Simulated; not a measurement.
# Er7Sr2Ni2, r2SCAN: a self-consistent calculation at fixed positions

Program: an electronic-structure code (development build), plane waves with its own PAW datasets. The cell is a known structure type with other elements put in, then strained and with its atoms displaced. It was generated, and needn't be a real material.

## Input

Lengths are in Å, energies in eV and positions fractional. Keys for the starting density, mixing and convergence are left out.

```yaml
crystal:
  lattice:
    - [0.028297, 3.884975, -0.004912]
    - [7.800839, -1.891953, 4.80606]
    - [7.788787, 2.0051, -4.740453]
  atoms:
    - { symbol: Er, position: [0.335566, 0.819048, 0.185858] }
    - { symbol: Er, position: [0.951814, 0.126542, 0.245153] }
    - { symbol: Er, position: [0.935813, 0.755566, 0.865014] }
    - { symbol: Er, position: [0.599917, 0.73376, 0.552457] }
    - { symbol: Er, position: [0.5846, 0.440179, 0.265901] }
    - { symbol: Er, position: [0.724361, 0.101978, 0.638626] }
    - { symbol: Er, position: [0.738426, 0.378213, 0.885438] }
    - { symbol: Sr, position: [0.069625, 0.080222, 0.91773] }
    - { symbol: Sr, position: [0.963874, 0.470209, 0.519955] }
    - { symbol: Ni, position: [0.272167, 0.986876, 0.488686] }
    - { symbol: Ni, position: [0.237239, 0.510736, 0.01005] }
kpoints:
  mp_grid: { grid: [5, 3, 3], shift: [0.0, 0.0, 0.5] }
magnetization:
  spin_polarized: false
scf:
  occupations: { method: fermi_dirac, width: 0.0639 }
  lower_state_search: standard
hamiltonian:
  pseudopotentials: { kind: paw }
  xc: r2scan
basis:
  ecutwfc: 500
```

## Result

- Free energy: -103474.1107 eV per cell, -9406.7373 eV per atom (its zero depends on the PAW datasets)
- Energy extrapolated to zero smearing: -103473.3805 eV per cell
- Valence electrons: 210
- k-points at the start of the run: 23
- Spin: not polarised

Electrons near each atom are the smooth valence density's integral over a sphere (radii in Å: Er 1.40, Sr 1.40, Ni 1.38). The spheres may overlap, only waves up to 11 Å⁻¹ are summed, and the values aren't ionic charges.

| Atom | Electrons |
|---|---|
| Er 1 | 20.01 |
| Er 2 | 20.02 |
| Er 3 | 20.03 |
| Er 4 | 20.02 |
| Er 5 | 20.02 |
| Er 6 | 20.08 |
| Er 7 | 20.06 |
| Sr 8 | 8.32 |
| Sr 9 | 8.30 |
| Ni 10 | 17.57 |
| Ni 11 | 17.57 |

Long-wave Fourier components of the smooth valence density, as its integral over the cell times exp(-iG·r), in electrons:

| h k l | d, Å | Re | Im |
|---|---|---|---|
| 0 1 0 | 8.169 | 3.25 | 7.57 |
| 0 0 1 | 8.107 | 1.94 | -5.41 |
| 0 1 1 | 7.794 | -38.4 | -1.29 |
| 0 1 -1 | 4.771 | -26.6 | -4.17 |
| 0 2 1 | 4.580 | 4.16 | 3.90 |
| 0 1 2 | 4.547 | -0.90 | -4.22 |
| 0 2 0 | 4.084 | 12.5 | 3.49 |
| 0 0 2 | 4.054 | 4.75 | 0.67 |
| 0 2 2 | 3.897 | -4.40 | 0.00 |
| 1 0 1 | 3.782 | -7.73 | 1.01 |
| 1 -1 0 | 3.757 | -8.66 | -0.12 |
| 1 -1 1 | 3.601 | 7.95 | -12.8 |
| 1 0 0 | 3.595 | 0.70 | 16.4 |
| 1 1 1 | 3.285 | -11.6 | -1.71 |

This state isn't known to be the ground state.
